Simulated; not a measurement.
# In4O8Zn2, revPBE: a self-consistent calculation at fixed positions

Program: an electronic-structure code (development build), plane waves with its own PAW datasets. The cell is a known structure type with other elements put in, at an estimated volume. It was generated, and needn't be a real material.

## Input

Lengths are in Å, energies in eV and positions fractional. Keys for the starting density, mixing and convergence are left out.

```yaml
crystal:
  lattice:
    - [0.0, 4.457161, 4.457161]
    - [4.457161, 0.0, 4.457161]
    - [4.457161, 4.457161, 0.0]
  atoms:
    - { symbol: In, position: [0.625, 0.625, 0.625] }
    - { symbol: In, position: [0.125, 0.625, 0.625] }
    - { symbol: In, position: [0.625, 0.625, 0.125] }
    - { symbol: In, position: [0.625, 0.125, 0.625] }
    - { symbol: O, position: [0.865, 0.865, 0.865] }
    - { symbol: O, position: [0.845, 0.385, 0.385] }
    - { symbol: O, position: [0.865, 0.865, 0.405] }
    - { symbol: O, position: [0.385, 0.845, 0.385] }
    - { symbol: O, position: [0.405, 0.865, 0.865] }
    - { symbol: O, position: [0.385, 0.385, 0.385] }
    - { symbol: O, position: [0.865, 0.405, 0.865] }
    - { symbol: O, position: [0.385, 0.385, 0.845] }
    - { symbol: Zn, position: [0.0, 0.0, 0.0] }
    - { symbol: Zn, position: [0.25, 0.25, 0.25] }
kpoints:
  mp_grid: { grid: [4, 4, 4], shift: [0.0, 0.0, 0.0] }
magnetization:
  spin_polarized: false
scf:
  occupations: { method: methfessel_paxton, width: 0.0896 }
  lower_state_search: "off"
hamiltonian:
  pseudopotentials: { kind: paw }
  xc: revpbe
basis:
  ecutwfc: 420
```

## Result

- Free energy: -33610.9380 eV per cell, -2400.7813 eV per atom (its zero depends on the PAW datasets)
- Energy extrapolated to zero smearing: -33610.9380 eV per cell
- Valence electrons: 124
- k-points at the start of the run: 8
- Spin: not polarised

Electrons near each atom are the smooth valence density's integral over a sphere (radii in Å: In 1.40, O 0.95, Zn 1.40). The spheres may overlap, only waves up to 11 Å⁻¹ are summed, and the values aren't ionic charges.

| Atom | Electrons |
|---|---|
| In 1 | 11.83 |
| In 2 | 11.83 |
| In 3 | 11.83 |
| In 4 | 11.83 |
| O 5 | 5.72 |
| O 6 | 5.72 |
| O 7 | 5.72 |
| O 8 | 5.72 |
| O 9 | 5.72 |
| O 10 | 5.72 |
| O 11 | 5.72 |
| O 12 | 5.72 |
| Zn 13 | 11.22 |
| Zn 14 | 11.22 |

Long-wave Fourier components of the smooth valence density, as its integral over the cell times exp(-iG·r), in electrons:

| h k l | d, Å | Re | Im |
|---|---|---|---|
| 0 1 0 | 5.147 | -7.31 | 7.31 |
| 1 0 0 | 5.147 | -7.31 | 7.31 |
| 1 1 1 | 5.147 | -7.31 | -7.31 |
| 0 0 1 | 5.147 | -7.31 | 7.31 |
| 1 2 1 | 3.152 | 17.7 | 0.00 |
| 1 -1 0 | 3.152 | 17.7 | 0.00 |
| 2 1 1 | 3.152 | 17.7 | 0.00 |
| 0 1 -1 | 3.152 | 17.7 | 0.00 |
| 1 0 -1 | 3.152 | 17.7 | 0.00 |
| 1 1 2 | 3.152 | 17.7 | 0.00 |
| 0 2 1 | 2.688 | 16.8 | 16.8 |
| 2 0 1 | 2.688 | 16.8 | 16.8 |
| 1 2 0 | 2.688 | 16.8 | 16.8 |
| 1 2 2 | 2.688 | 16.8 | -16.8 |

This state isn't known to be the ground state.
